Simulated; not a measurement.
# S4ZnIn2, PBE: a self-consistent calculation at fixed positions

Program: an electronic-structure code (development build), plane waves with its own PAW datasets. The cell is strained, with displaced atoms. It was generated, and needn't be a real material.

## Input

Lengths are in Å, energies in eV and positions fractional. Keys for the starting density, mixing and convergence are left out.

```yaml
crystal:
  lattice:
    - [3.840556, 0.003054, 0.003539]
    - [-1.917633, 3.333053, -0.00552]
    - [-1.908042, 1.096102, 12.338973]
  atoms:
    - { symbol: S, position: [0.476153, 0.512625, 0.366776] }
    - { symbol: S, position: [0.321068, 0.71162, 0.862045] }
    - { symbol: S, position: [0.880459, 0.173686, 0.60231] }
    - { symbol: S, position: [0.093167, 0.038275, 0.139779] }
    - { symbol: Zn, position: [0.362187, 0.638923, 0.178424] }
    - { symbol: In, position: [0.128438, 0.821442, 0.488794] }
    - { symbol: In, position: [0.835373, 0.984712, 0.812003] }
kpoints:
  mp_grid: { grid: [5, 5, 2], shift: [0.0, 0.5, 0.0] }
magnetization:
  spin_polarized: false
scf:
  occupations: { method: gaussian, width: 0.1067 }
  lower_state_search: "off"
hamiltonian:
  pseudopotentials: { kind: paw }
  xc: pbe
basis:
  ecutwfc: 420
```

## Result

- Free energy: -18122.6696 eV per cell, -2588.9528 eV per atom (its zero depends on the PAW datasets)
- Energy extrapolated to zero smearing: -18122.6661 eV per cell
- Valence electrons: 62
- k-points at the start of the run: 26
- Spin: not polarised

Electrons near each atom are the smooth valence density's integral over a sphere (radii in Å: S 1.32, Zn 1.40, In 1.40). The spheres may overlap, only waves up to 11 Å⁻¹ are summed, and the values aren't ionic charges.

| Atom | Electrons |
|---|---|
| S 1 | 5.32 |
| S 2 | 6.03 |
| S 3 | 5.36 |
| S 4 | 5.50 |
| Zn 5 | 11.66 |
| In 6 | 11.41 |
| In 7 | 12.10 |

Long-wave Fourier components of the smooth valence density, as its integral over the cell times exp(-iG·r), in electrons:

| h k l | d, Å | Re | Im |
|---|---|---|---|
| 0 0 1 | 12.342 | -3.69 | -0.85 |
| 0 0 2 | 6.171 | -4.39 | 0.90 |
| 0 0 3 | 4.114 | -29.2 | -2.15 |
| 0 1 0 | 3.322 | 6.66 | 14.7 |
| 1 0 0 | 3.317 | 4.46 | -8.59 |
| 1 -1 -1 | 3.312 | 5.42 | 12.5 |
| 0 1 1 | 3.280 | 4.25 | 11.9 |
| 1 0 -1 | 3.277 | 8.07 | -7.79 |
| 1 -1 0 | 3.275 | 3.12 | 12.1 |
| 0 1 -1 | 3.139 | -5.31 | -12.8 |
| 1 0 1 | 3.134 | -18.5 | 10.1 |
| 1 -1 -2 | 3.127 | -8.07 | -18.9 |
| 0 0 4 | 3.086 | -4.64 | 0.77 |
| 0 1 2 | 3.038 | -0.77 | 4.10 |

This state isn't known to be the ground state.
